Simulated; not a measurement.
# Mo2Li3Er2, a composed functional: a self-consistent calculation at fixed positions

Program: an electronic-structure code (development build), plane waves with its own PAW datasets. The cell is a known structure type with other elements put in, at an estimated volume. It was generated, and needn't be a real material.

## Input

Lengths are in Å, energies in eV and positions fractional. Keys for the starting density, mixing and convergence are left out.

```yaml
crystal:
  lattice:
    - [0.0, 3.449584, 0.0]
    - [6.025408, -1.724792, 0.0]
    - [2.132939, 0.0, -5.476339]
  atoms:
    - { symbol: Mo, position: [0.1516, 0.3032, 0.6722] }
    - { symbol: Mo, position: [0.8484, 0.6968, 0.3278] }
    - { symbol: Li, position: [0.0, 0.0, 0.0] }
    - { symbol: Er, position: [0.3896, 0.7792, 0.8278] }
    - { symbol: Er, position: [0.6104, 0.2208, 0.1722] }
    - { symbol: Li, position: [0.7511, 0.5022, 0.7382] }
    - { symbol: Li, position: [0.2489, 0.4978, 0.2618] }
kpoints:
  mp_grid: { grid: [6, 3, 4], shift: [0.5, 0.5, 0.5] }
magnetization:
  spin_polarized: false
scf:
  occupations: { method: fermi_dirac }
  lower_state_search: "off"
hamiltonian:
  pseudopotentials: { kind: paw }
  xc: { exchange: rpw86, correlation: pbe }
basis:
  ecutwfc: 420
```

## Result

- Free energy: -34909.1158 eV per cell, -4987.0165 eV per atom (its zero depends on the PAW datasets)
- Energy extrapolated to zero smearing: -34908.5415 eV per cell
- Valence electrons: 81
- k-points at the start of the run: 36
- Spin: not polarised

Electrons near each atom are the smooth valence density's integral over a sphere (radii in Å: Mo 1.40, Li 1.40, Er 1.40). The spheres may overlap, only waves up to 11 Å⁻¹ are summed, and the values aren't ionic charges.

| Atom | Electrons |
|---|---|
| Mo 1 | 12.70 |
| Mo 2 | 12.70 |
| Li 3 | 4.17 |
| Er 4 | 20.15 |
| Er 5 | 20.15 |
| Li 6 | 4.15 |
| Li 7 | 4.15 |

Long-wave Fourier components of the smooth valence density, as its integral over the cell times exp(-iG·r), in electrons:

| h k l | d, Å | Re | Im |
|---|---|---|---|
| 0 1 0 | 5.615 | -3.30 | 0.00 |
| 0 0 1 | 5.476 | 9.12 | 0.00 |
| 0 1 1 | 4.911 | -4.03 | 0.00 |
| 0 1 -1 | 3.358 | 20.2 | 0.00 |
| 1 0 0 | 3.297 | -11.8 | 0.00 |
| 1 -1 0 | 3.297 | -11.8 | 0.00 |
| 0 2 1 | 2.975 | -23.1 | 0.00 |
| 1 0 1 | 2.968 | 10.9 | 0.00 |
| 1 -1 -1 | 2.968 | 10.9 | 0.00 |
| 0 1 2 | 2.913 | -29.5 | 0.00 |
| 0 2 0 | 2.807 | -31.7 | 0.00 |
| 0 0 2 | 2.738 | -24.7 | 0.00 |
| 1 0 -1 | 2.701 | -33.5 | 0.00 |
| 1 -1 1 | 2.701 | -33.5 | 0.00 |

This state isn't known to be the ground state.
